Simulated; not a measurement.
# CrCaF6, PBE +U: a self-consistent calculation at fixed positions

Program: an electronic-structure code (development build), plane waves with its own PAW datasets. The cell is a slab in vacuum. It was generated, and needn't be a real material.

## Input

Lengths are in Å, energies in eV and positions fractional. Keys for the starting density, mixing and convergence are left out.

```yaml
crystal:
  lattice:
    - [5.40444, 0.0, 0.0]
    - [2.766514, -4.620613, 0.0]
    - [0.0, 0.0, 13.352131]
  atoms:
    - { symbol: Cr, position: [0.953916, 0.941231, 0.044196] }
    - { symbol: Ca, position: [0.299411, 0.245975, 0.213936] }
    - { symbol: F, position: [0.39573, 0.843621, 0.305713] }
    - { symbol: F, position: [0.926206, 0.569994, 0.328737] }
    - { symbol: F, position: [0.611372, 0.337213, 0.331082] }
    - { symbol: F, position: [0.223338, 0.647306, 0.112193] }
    - { symbol: F, position: [0.662318, 0.924681, 0.131466] }
    - { symbol: F, position: [0.017669, 0.228482, 0.130292] }
kpoints:
  mp_grid: { grid: [4, 4, 1], shift: [0.5, 0.0, 0.0] }
magnetization:
  spin_polarized: true
scf:
  occupations: { method: fermi_dirac }
hamiltonian:
  pseudopotentials: { kind: paw }
  xc: pbe
  hubbard:
    projectors: all-electron-ortho-atomic
    sites: [{ species: Cr, l: d, u_eff: 4.54 }]
basis:
  ecutwfc: 420
```

## Result

- Free energy: -10040.5316 eV per cell, -1255.0665 eV per atom (its zero depends on the PAW datasets)
- Energy extrapolated to zero smearing: -10040.4742 eV per cell
- Valence electrons: 66
- k-points at the start of the run: 8
- Spin: collinear
- Total spin moment of the cell: about 2.0 μB

Electrons near each atom are the smooth valence density's integral over a sphere (radii in Å: Cr 1.40, Ca 1.40, F 0.96). The spheres may overlap, only waves up to 11 Å⁻¹ are summed, and the values aren't ionic charges. The spin moments are the program's own, from other spheres that don't overlap.

| Atom | Electrons | Spin moment, μB |
|---|---|---|
| Cr 1 | 13.44 | 2.74 |
| Ca 2 | 8.77 | 0.00 |
| F 3 | 6.44 | -0.58 |
| F 4 | 6.41 | -0.63 |
| F 5 | 6.39 | -0.67 |
| F 6 | 6.76 | -0.01 |
| F 7 | 6.71 | -0.01 |
| F 8 | 6.74 | -0.01 |

Eigenvalues of the Hubbard occupation matrices (spin up; spin down):

- Cr 1 3d: 0.18 0.95 0.97 0.98 0.99; 0.03 0.05 0.05 0.06 0.12

Long-wave Fourier components of the smooth valence density, as its integral over the cell times exp(-iG·r), in electrons:

| h k l | d, Å | Re | Im |
|---|---|---|---|
| 0 0 1 | 13.352 | 20.6 | -46.6 |
| 0 0 2 | 6.676 | -9.25 | -15.0 |
| 1 1 0 | 4.693 | 0.93 | 6.03 |
| 1 0 0 | 4.637 | 8.50 | -2.31 |
| 0 1 0 | 4.621 | 7.91 | 1.09 |
| 0 0 3 | 4.451 | 7.42 | -12.4 |
| 1 1 1 | 4.428 | 6.77 | 14.9 |
| 1 1 -1 | 4.428 | 6.15 | 4.31 |
| 1 0 1 | 4.380 | 10.0 | -1.87 |
| 1 0 -1 | 4.380 | 17.9 | -2.31 |
| 0 1 1 | 4.367 | 12.0 | 2.52 |
| 0 1 -1 | 4.367 | 17.0 | 4.17 |
| 1 1 2 | 3.840 | 21.8 | 7.73 |
| 1 1 -2 | 3.840 | 5.85 | 8.84 |

This state isn't known to be the ground state.
